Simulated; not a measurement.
# Ga4Sr4Sn4, PBE: a self-consistent calculation at fixed positions

Program: an electronic-structure code (development build), plane waves with its own PAW datasets. The cell is strained, with displaced atoms. It was generated, and needn't be a real material.

## Input

Lengths are in Å, energies in eV and positions fractional. Keys for the starting density, mixing and convergence are left out.

```yaml
crystal:
  lattice:
    - [4.463156, 0.055169, -0.008049]
    - [-2.183801, 3.928829, 0.00087]
    - [-0.033004, -0.014935, 18.507766]
  atoms:
    - { symbol: Ga, position: [0.325413, 0.668994, 0.159412] }
    - { symbol: Ga, position: [0.644068, 0.313293, 0.660086] }
    - { symbol: Ga, position: [0.3168, 0.655852, 0.33631] }
    - { symbol: Ga, position: [0.664055, 0.340176, 0.83701] }
    - { symbol: Sr, position: [0.991465, 0.996497, 0.996529] }
    - { symbol: Sr, position: [0.000929, 0.997404, 0.499187] }
    - { symbol: Sn, position: [0.350843, 0.666544, 0.615979] }
    - { symbol: Sn, position: [0.655399, 0.339655, 0.112409] }
    - { symbol: Sn, position: [0.323279, 0.660474, 0.88426] }
    - { symbol: Sn, position: [0.670251, 0.336514, 0.38167] }
    - { symbol: Sr, position: [0.01361, 0.006691, 0.251279] }
    - { symbol: Sr, position: [0.989924, 0.00986, 0.754602] }
kpoints:
  mp_grid: { grid: [5, 5, 1], shift: [0.5, 0.0, 0.5] }
magnetization:
  spin_polarized: false
scf:
  occupations: { method: fermi_dirac }
  lower_state_search: "off"
hamiltonian:
  pseudopotentials: { kind: paw }
  xc: pbe
basis:
  ecutwfc: 420
```

## Result

- Free energy: -53411.9769 eV per cell, -4450.9981 eV per atom (its zero depends on the PAW datasets)
- Energy extrapolated to zero smearing: -53411.9296 eV per cell
- Valence electrons: 148
- k-points at the start of the run: 13
- Spin: not polarised

Electrons near each atom are the smooth valence density's integral over a sphere (radii in Å: Ga 1.40, Sr 1.40, Sn 1.40). The spheres may overlap, only waves up to 11 Å⁻¹ are summed, and the values aren't ionic charges.

| Atom | Electrons |
|---|---|
| Ga 1 | 12.01 |
| Ga 2 | 12.03 |
| Ga 3 | 12.05 |
| Ga 4 | 12.05 |
| Sr 5 | 8.02 |
| Sr 6 | 8.01 |
| Sn 7 | 12.36 |
| Sn 8 | 12.34 |
| Sn 9 | 12.37 |
| Sn 10 | 12.37 |
| Sr 11 | 8.15 |
| Sr 12 | 8.16 |

Long-wave Fourier components of the smooth valence density, as its integral over the cell times exp(-iG·r), in electrons:

| h k l | d, Å | Re | Im |
|---|---|---|---|
| 0 0 1 | 18.508 | 0.65 | 0.23 |
| 0 0 2 | 9.254 | -15.9 | 0.76 |
| 0 0 3 | 6.169 | 0.67 | 0.34 |
| 0 0 4 | 4.627 | -41.3 | -2.98 |
| 0 1 0 | 3.955 | -17.2 | -0.95 |
| 1 0 0 | 3.928 | -17.4 | -1.45 |
| 0 1 -1 | 3.869 | -8.83 | -0.46 |
| 0 1 1 | 3.867 | 7.15 | 1.99 |
| 1 -1 0 | 3.846 | -15.2 | -0.47 |
| 1 0 -1 | 3.845 | 9.39 | 1.92 |
| 1 0 1 | 3.839 | -7.87 | -2.53 |
| 1 -1 -1 | 3.768 | -5.95 | -1.78 |
| 1 -1 1 | 3.764 | 5.76 | 0.69 |
| 0 0 5 | 3.701 | -0.67 | 0.10 |

This state isn't known to be the ground state.
